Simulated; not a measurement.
# Mg2Se2, r2SCAN: a self-consistent calculation at fixed positions

Program: an electronic-structure code (development build), plane waves with its own PAW datasets. The cell is strained, with displaced atoms. It was generated, and needn't be a real material.

## Input

Lengths are in Å, energies in eV and positions fractional. Keys for the starting density, mixing and convergence are left out.

```yaml
crystal:
  lattice:
    - [-2.636883, 5.305843, 2.663339]
    - [2.651052, 0.017906, 2.641696]
    - [2.660139, 2.66014, 0.00882]
  atoms:
    - { symbol: Mg, position: [0.013678, 0.977092, 0.997573] }
    - { symbol: Mg, position: [0.507902, 0.512584, 0.006654] }
    - { symbol: Se, position: [0.253663, 0.751052, 0.490085] }
    - { symbol: Se, position: [0.742423, 0.242924, 0.533118] }
kpoints:
  mp_grid: { grid: [3, 6, 6], shift: [0.5, 0.0, 0.5] }
magnetization:
  spin_polarized: false
scf:
  occupations: { method: fermi_dirac, width: 0.0191 }
  lower_state_search: "off"
hamiltonian:
  pseudopotentials: { kind: paw }
  xc: r2scan
basis:
  ecutwfc: 500
```

## Result

- Free energy: -14814.6624 eV per cell, -3703.6656 eV per atom (its zero depends on the PAW datasets)
- Energy extrapolated to zero smearing: -14814.6624 eV per cell
- Valence electrons: 52
- k-points at the start of the run: 54
- Spin: not polarised

Electrons near each atom are the smooth valence density's integral over a sphere (radii in Å: Mg 1.40, Se 1.40). The spheres may overlap, only waves up to 11 Å⁻¹ are summed, and the values aren't ionic charges.

| Atom | Electrons |
|---|---|
| Mg 1 | 9.01 |
| Mg 2 | 9.10 |
| Se 3 | 15.38 |
| Se 4 | 15.37 |

Long-wave Fourier components of the smooth valence density, as its integral over the cell times exp(-iG·r), in electrons:

| h k l | d, Å | Re | Im |
|---|---|---|---|
| 1 0 0 | 6.122 | -1.05 | -0.32 |
| 0 1 1 | 3.204 | 2.46 | 1.90 |
| 1 0 1 | 3.196 | -2.29 | 0.29 |
| 0 1 0 | 3.180 | 0.52 | 1.63 |
| 1 1 1 | 3.072 | -8.12 | 0.23 |
| 2 0 0 | 3.061 | -8.12 | -2.51 |
| 0 0 1 | 3.058 | -7.78 | 1.43 |
| 1 -1 0 | 3.044 | -8.18 | -1.28 |
| 1 -1 -1 | 2.652 | 32.9 | 0.16 |
| 2 0 1 | 2.652 | 33.2 | -2.95 |
| 1 1 0 | 2.643 | 33.2 | 0.15 |
| 2 1 1 | 2.440 | -0.60 | 1.36 |
| 1 0 -1 | 2.430 | 3.15 | -0.33 |
| 2 -1 0 | 2.423 | 0.51 | -1.87 |

This state isn't known to be the ground state.
